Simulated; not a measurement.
# As8Pa4, PBE: a self-consistent calculation at fixed positions

Program: an electronic-structure code (development build), plane waves with its own PAW datasets. The cell is disordered. It was generated, and needn't be a real material.

## Input

Lengths are in Å, energies in eV and positions fractional. Keys for the starting density, mixing and convergence are left out.

```yaml
crystal:
  lattice:
    - [6.908145, -0.063773, -0.603363]
    - [0.062823, 6.956009, -0.605605]
    - [0.372432, -0.551636, 5.623302]
  atoms:
    - { symbol: As, position: [0.589461, 0.200385, 0.436341] }
    - { symbol: As, position: [0.33407, 0.323847, 0.209434] }
    - { symbol: As, position: [0.733079, 0.519121, 0.52676] }
    - { symbol: As, position: [0.464928, 0.741009, 0.62956] }
    - { symbol: As, position: [0.153457, 0.627427, 0.270457] }
    - { symbol: As, position: [0.982231, 0.359528, 0.006223] }
    - { symbol: As, position: [0.344546, 0.899326, 0.178485] }
    - { symbol: As, position: [0.65306, 0.002688, 0.873784] }
    - { symbol: Pa, position: [0.947198, 0.032672, 0.258281] }
    - { symbol: Pa, position: [0.270724, 0.122415, 0.719224] }
    - { symbol: Pa, position: [0.624234, 0.585174, 0.04346] }
    - { symbol: Pa, position: [0.072831, 0.690475, 0.781945] }
kpoints:
  mp_grid: { grid: [3, 3, 3], shift: [0.5, 0.0, 0.5] }
magnetization:
  spin_polarized: false
scf:
  occupations: { method: fermi_dirac, width: 0.0526 }
  lower_state_search: "off"
hamiltonian:
  pseudopotentials: { kind: paw }
  xc: pbe
basis:
  ecutwfc: 420
```

## Result

- Free energy: -93441.5739 eV per cell, -7786.7978 eV per atom (its zero depends on the PAW datasets)
- Energy extrapolated to zero smearing: -93441.4878 eV per cell
- Valence electrons: 172
- k-points at the start of the run: 14
- Spin: not polarised

Electrons near each atom are the smooth valence density's integral over a sphere (radii in Å: As 1.40, Pa 1.40). The spheres may overlap, only waves up to 11 Å⁻¹ are summed, and the values aren't ionic charges.

| Atom | Electrons |
|---|---|
| As 1 | 14.30 |
| As 2 | 14.30 |
| As 3 | 14.31 |
| As 4 | 14.33 |
| As 5 | 14.36 |
| As 6 | 14.32 |
| As 7 | 14.25 |
| As 8 | 14.07 |
| Pa 9 | 9.73 |
| Pa 10 | 9.76 |
| Pa 11 | 9.71 |
| Pa 12 | 9.77 |

Long-wave Fourier components of the smooth valence density, as its integral over the cell times exp(-iG·r), in electrons:

| h k l | d, Å | Re | Im |
|---|---|---|---|
| 1 0 0 | 6.933 | -16.9 | -8.02 |
| 0 1 0 | 6.865 | -4.81 | 2.85 |
| 0 0 1 | 5.566 | 4.35 | -15.5 |
| 1 1 0 | 4.888 | -6.88 | -6.35 |
| 1 -1 0 | 4.869 | -22.8 | -2.32 |
| 0 1 -1 | 4.771 | 17.1 | -9.57 |
| 1 0 -1 | 4.381 | 35.6 | -2.42 |
| 1 0 1 | 4.301 | -2.25 | -12.6 |
| 0 1 1 | 3.983 | -5.30 | 3.38 |
| 1 1 -1 | 3.965 | -29.0 | 9.31 |
| 1 -1 1 | 3.896 | -7.30 | 20.5 |
| 1 -1 -1 | 3.471 | 3.62 | 20.0 |
| 2 0 0 | 3.467 | 0.17 | -11.3 |
| 1 1 1 | 3.437 | -0.62 | -11.8 |

This state isn't known to be the ground state.
